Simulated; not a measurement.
# Ni2Dy2, PBE: a self-consistent calculation at fixed positions

Program: an electronic-structure code (development build), plane waves with its own PAW datasets. The cell is a known structure type with other elements put in, at an estimated volume. It was generated, and needn't be a real material.

## Input

Lengths are in Å, energies in eV and positions fractional. Keys for the starting density, mixing and convergence are left out.

```yaml
crystal:
  lattice:
    - [4.23699716, 0.0, 0.0]
    - [0.0, 4.23699716, 0.0]
    - [0.0, 0.0, 3.15264725]
  atoms:
    - { symbol: Ni, position: [0.0, 0.5, 0.5] }
    - { symbol: Ni, position: [0.5, 0.0, 0.5] }
    - { symbol: Dy, position: [0.0, 0.0, 0.0] }
    - { symbol: Dy, position: [0.5, 0.5, 0.0] }
kpoints:
  mp_grid: { grid: [4, 4, 6], shift: [0.5, 0.5, 0.0] }
magnetization:
  spin_polarized: true
scf:
  occupations: { method: fermi_dirac }
hamiltonian:
  pseudopotentials: { kind: paw }
  xc: pbe
basis:
  ecutwfc: 420
```

## Result

- Free energy: -32889.2961 eV per cell, -8222.3240 eV per atom (its zero depends on the PAW datasets)
- Energy extrapolated to zero smearing: -32889.1406 eV per cell
- Valence electrons: 76
- k-points at the start of the run: 48 (the crystal's symmetry wasn't imposed)
- Spin: collinear
- Total spin moment of the cell: about 9.4 μB

Electrons near each atom are the smooth valence density's integral over a sphere (radii in Å: Ni 1.38, Dy 1.40). The spheres may overlap, only waves up to 11 Å⁻¹ are summed, and the values aren't ionic charges. The spin moments are the program's own, from other spheres that don't overlap.

| Atom | Electrons | Spin moment, μB |
|---|---|---|
| Ni 1 | 18.13 | 0.03 |
| Ni 2 | 18.13 | 0.03 |
| Dy 3 | 18.45 | 4.66 |
| Dy 4 | 18.45 | 4.66 |

Long-wave Fourier components of the smooth valence density, as the integral over the cell of the density times exp(-iG·r), in electrons:

| h k l | d, Å | Re | Im |
|---|---|---|---|
| 0 0 1 | 3.153 | -1.83 | 0.00 |
| 1 1 0 | 2.996 | -2.11 | 0.00 |
| 1 -1 0 | 2.996 | -2.11 | 0.00 |
| 1 1 1 | 2.172 | 41.1 | 0.00 |
| 1 1 -1 | 2.172 | 41.1 | 0.00 |
| 1 -1 1 | 2.172 | 41.1 | 0.00 |
| 1 -1 -1 | 2.172 | 41.1 | 0.00 |
| 0 2 0 | 2.119 | 40.2 | 0.00 |
| 2 0 0 | 2.119 | 40.2 | 0.00 |
| 0 2 1 | 1.758 | -4.15 | 0.00 |
| 0 2 -1 | 1.758 | -4.15 | 0.00 |
| 2 0 1 | 1.758 | -4.13 | 0.00 |
| 2 0 -1 | 1.758 | -4.15 | 0.00 |
| 0 0 2 | 1.576 | 28.3 | 0.00 |

This state isn't known to be the ground state. An open f shell has many self-consistent states, and a run often ends in a higher one.
